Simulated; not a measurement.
# MoO6CoSr2, PBEsol: a self-consistent calculation at fixed positions

Program: an electronic-structure code (development build), plane waves with its own PAW datasets. The cell matches entry 1541625 of the Crystallography Open Database, at 1.044 times its volume per atom.

## Input

Lengths are in Å, energies in eV and positions fractional. Keys for the starting density, mixing and convergence are left out.

```yaml
crystal:
  lattice:
    - [0.0, 4.015839, 4.015839]
    - [4.015839, 0.0, 4.015839]
    - [4.015839, 4.015839, 0.0]
  atoms:
    - { symbol: Mo, position: [0.0, 0.0, 0.0] }
    - { symbol: O, position: [0.75, 0.25, 0.25] }
    - { symbol: O, position: [0.25, 0.75, 0.25] }
    - { symbol: O, position: [0.25, 0.75, 0.75] }
    - { symbol: O, position: [0.75, 0.25, 0.75] }
    - { symbol: O, position: [0.25, 0.25, 0.75] }
    - { symbol: O, position: [0.75, 0.75, 0.25] }
    - { symbol: Co, position: [0.5, 0.5, 0.5] }
    - { symbol: Sr, position: [0.25, 0.25, 0.25] }
    - { symbol: Sr, position: [0.75, 0.75, 0.75] }
kpoints:
  mp_grid: { grid: [4, 4, 4], shift: [0.0, 0.0, 0.0] }
magnetization:
  spin_polarized: false
scf:
  occupations: { method: fermi_dirac }
  lower_state_search: "off"
hamiltonian:
  pseudopotentials: { kind: paw }
  xc: pbesol
total_charge: 1
basis:
  ecutwfc: 420
```

## Result

- Free energy: -20356.9541 eV per cell, -2035.6954 eV per atom (its zero depends on the PAW datasets)
- Energy extrapolated to zero smearing: -20356.8976 eV per cell
- Valence electrons: 86
- k-points at the start of the run: 8
- Spin: not polarised

Electrons near each atom are the smooth valence density's integral over a sphere (radii in Å: Mo 1.40, O 0.95, Co 1.39, Sr 1.40). The spheres may overlap, only waves up to 11 Å⁻¹ are summed, and the values aren't ionic charges.

| Atom | Electrons |
|---|---|
| Mo 1 | 12.92 |
| O 2 | 5.59 |
| O 3 | 5.59 |
| O 4 | 5.59 |
| O 5 | 5.59 |
| O 6 | 5.59 |
| O 7 | 5.59 |
| Co 8 | 16.89 |
| Sr 9 | 7.92 |
| Sr 10 | 7.92 |

Long-wave Fourier components of the smooth valence density, as its integral over the cell times exp(-iG·r), in electrons:

| h k l | d, Å | Re | Im |
|---|---|---|---|
| 0 0 1 | 4.637 | -4.24 | 0.00 |
| 0 1 0 | 4.637 | -4.24 | 0.00 |
| 1 0 0 | 4.637 | -4.24 | 0.00 |
| 1 1 1 | 4.637 | -4.24 | 0.00 |
| 0 1 1 | 4.016 | 21.3 | 0.00 |
| 1 0 1 | 4.016 | 21.3 | 0.00 |
| 1 1 0 | 4.016 | 21.3 | 0.00 |
| 1 2 1 | 2.840 | 19.1 | 0.00 |
| 2 1 1 | 2.840 | 19.1 | 0.00 |
| 0 1 -1 | 2.840 | 19.1 | 0.00 |
| 1 0 -1 | 2.840 | 19.1 | 0.00 |
| 1 1 2 | 2.840 | 19.1 | 0.00 |
| 1 -1 0 | 2.840 | 19.1 | 0.00 |
| 0 1 2 | 2.422 | -5.20 | 0.00 |

This state isn't known to be the ground state.
